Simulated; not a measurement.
# N2TeHo2, r2SCAN +U: a self-consistent calculation at fixed positions

Program: an electronic-structure code (development build), plane waves with its own PAW datasets. The cell is a known structure type with other elements put in, at an estimated volume. It was generated, and needn't be a real material.

## Input

Lengths are in Å, energies in eV and positions fractional. Keys for the starting density, mixing and convergence are left out.

```yaml
crystal:
  lattice:
    - [0.0, 3.956466, 0.0]
    - [3.956466, 0.0, 0.0]
    - [1.978233, 1.978233, -6.257247]
  atoms:
    - { symbol: "N", position: [0.25, 0.75, 0.5] }
    - { symbol: "N", position: [0.75, 0.25, 0.5] }
    - { symbol: Te, position: [0.0, 0.0, 0.0] }
    - { symbol: Ho, position: [0.33933, 0.33933, 0.32134], spin: 4.0 }
    - { symbol: Ho, position: [0.66067, 0.66067, 0.67866], spin: -4.0 }
kpoints:
  mp_grid: { grid: [5, 5, 3], shift: [0.0, 0.0, 0.0] }
magnetization:
  spin_polarized: true
scf:
  occupations: { method: fermi_dirac }
hamiltonian:
  pseudopotentials: { kind: paw }
  xc: r2scan
  hubbard:
    projectors: all-electron-ortho-atomic
    sites: [{ species: Ho, l: f, u_eff: 4.41 }]
    double_counting: amf
basis:
  ecutwfc: 500
```

## Result

- Free energy: -30441.8177 eV per cell, -6088.3635 eV per atom (its zero depends on the PAW datasets)
- Energy extrapolated to zero smearing: -30441.7600 eV per cell
- Valence electrons: 68
- k-points at the start of the run: 38 (the crystal's symmetry wasn't imposed)
- Spin: collinear
- Total spin moment of the cell: about 1.1 μB

Electrons near each atom are the smooth valence density's integral over a sphere (radii in Å: N 1.02, Te 1.40, Ho 1.40). The spheres may overlap, only waves up to 11 Å⁻¹ are summed, and the values aren't ionic charges. The spin moments are the program's own, from other spheres that don't overlap.

| Atom | Electrons | Spin moment, μB |
|---|---|---|
| N 1 | 4.83 | 0.47 |
| N 2 | 4.83 | 0.47 |
| Te 3 | 14.12 | 0.07 |
| Ho 4 | 18.95 | 2.02 |
| Ho 5 | 18.96 | -1.98 |

Long-wave Fourier components of the smooth valence density, as its integral over the cell times exp(-iG·r), in electrons:

| h k l | d, Å | Re | Im |
|---|---|---|---|
| 0 0 1 | 6.257 | -11.5 | 0.00 |
| 0 1 0 | 3.772 | -5.07 | 0.01 |
| 0 1 1 | 3.772 | -5.07 | -0.01 |
| 1 0 0 | 3.772 | -5.07 | 0.01 |
| 1 0 1 | 3.772 | -5.07 | -0.01 |
| 0 0 2 | 3.129 | -0.35 | 0.00 |
| 0 1 2 | 2.871 | 34.9 | 0.01 |
| 0 1 -1 | 2.871 | 34.9 | -0.01 |
| 1 0 2 | 2.871 | 34.9 | 0.01 |
| 1 0 -1 | 2.871 | 34.9 | -0.01 |
| 1 1 1 | 2.798 | 27.7 | 0.00 |
| 1 -1 0 | 2.798 | 27.7 | 0.00 |
| 1 1 0 | 2.554 | 3.67 | 0.00 |
| 1 1 2 | 2.554 | 3.67 | 0.00 |

This state isn't known to be the ground state. An open f shell has many self-consistent states, and a run often ends in a higher one.
